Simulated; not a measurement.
# AuLu, r2SCAN: a self-consistent calculation at fixed positions

Program: an electronic-structure code (development build), plane waves with its own PAW datasets. The cell is strained, with displaced atoms. It was generated, and needn't be a real material.

## Input

Lengths are in Å, energies in eV and positions fractional. Keys for the starting density, mixing and convergence are left out.

```yaml
crystal:
  lattice:
    - [3.730332, 0.006143, 0.013345]
    - [0.006143, 3.44101, 0.059035]
    - [0.013345, 0.059035, 3.554534]
  atoms:
    - { symbol: Au, position: [0.983822, 0.020343, 0.939747] }
    - { symbol: Lu, position: [0.454608, 0.467867, 0.503055] }
kpoints:
  mp_grid: { grid: [5, 5, 5], shift: [0.5, 0.0, 0.0] }
magnetization:
  spin_polarized: false
scf:
  occupations: { method: gaussian, width: 0.0225 }
  lower_state_search: "off"
hamiltonian:
  pseudopotentials: { kind: paw }
  xc: r2scan
basis:
  ecutwfc: 500
```

## Result

- Free energy: -27908.8771 eV per cell, -13954.4385 eV per atom (its zero depends on the PAW datasets)
- Energy extrapolated to zero smearing: -27908.8770 eV per cell
- Valence electrons: 44
- k-points at the start of the run: 63
- Spin: not polarised

Electrons near each atom are the smooth valence density's integral over a sphere (radii in Å: Au 1.40, Lu 1.40). The spheres may overlap, only waves up to 11 Å⁻¹ are summed, and the values aren't ionic charges.

| Atom | Electrons |
|---|---|
| Au 1 | 17.94 |
| Lu 2 | 22.79 |

Long-wave Fourier components of the smooth valence density, as its integral over the cell times exp(-iG·r), in electrons:

| h k l | d, Å | Re | Im |
|---|---|---|---|
| 1 0 0 | 3.730 | -4.59 | -4.00 |
| 0 0 1 | 3.553 | -6.28 | 5.36 |
| 0 1 0 | 3.439 | -5.04 | -5.40 |
| 1 0 1 | 2.582 | 23.9 | 8.74 |
| 1 0 -1 | 2.563 | 24.3 | 1.90 |
| 1 1 0 | 2.533 | 23.4 | 6.91 |
| 1 -1 0 | 2.525 | 24.8 | 3.51 |
| 0 1 1 | 2.514 | 24.5 | 5.20 |
| 0 1 -1 | 2.431 | 22.7 | -1.28 |
| 1 1 1 | 2.092 | -4.76 | -3.37 |
| 1 -1 -1 | 2.078 | -5.73 | -2.44 |
| 1 -1 1 | 2.039 | -6.97 | 3.28 |
| 1 1 -1 | 2.034 | -4.69 | -9.04 |
| 2 0 0 | 1.865 | 15.9 | 7.51 |

This state isn't known to be the ground state.
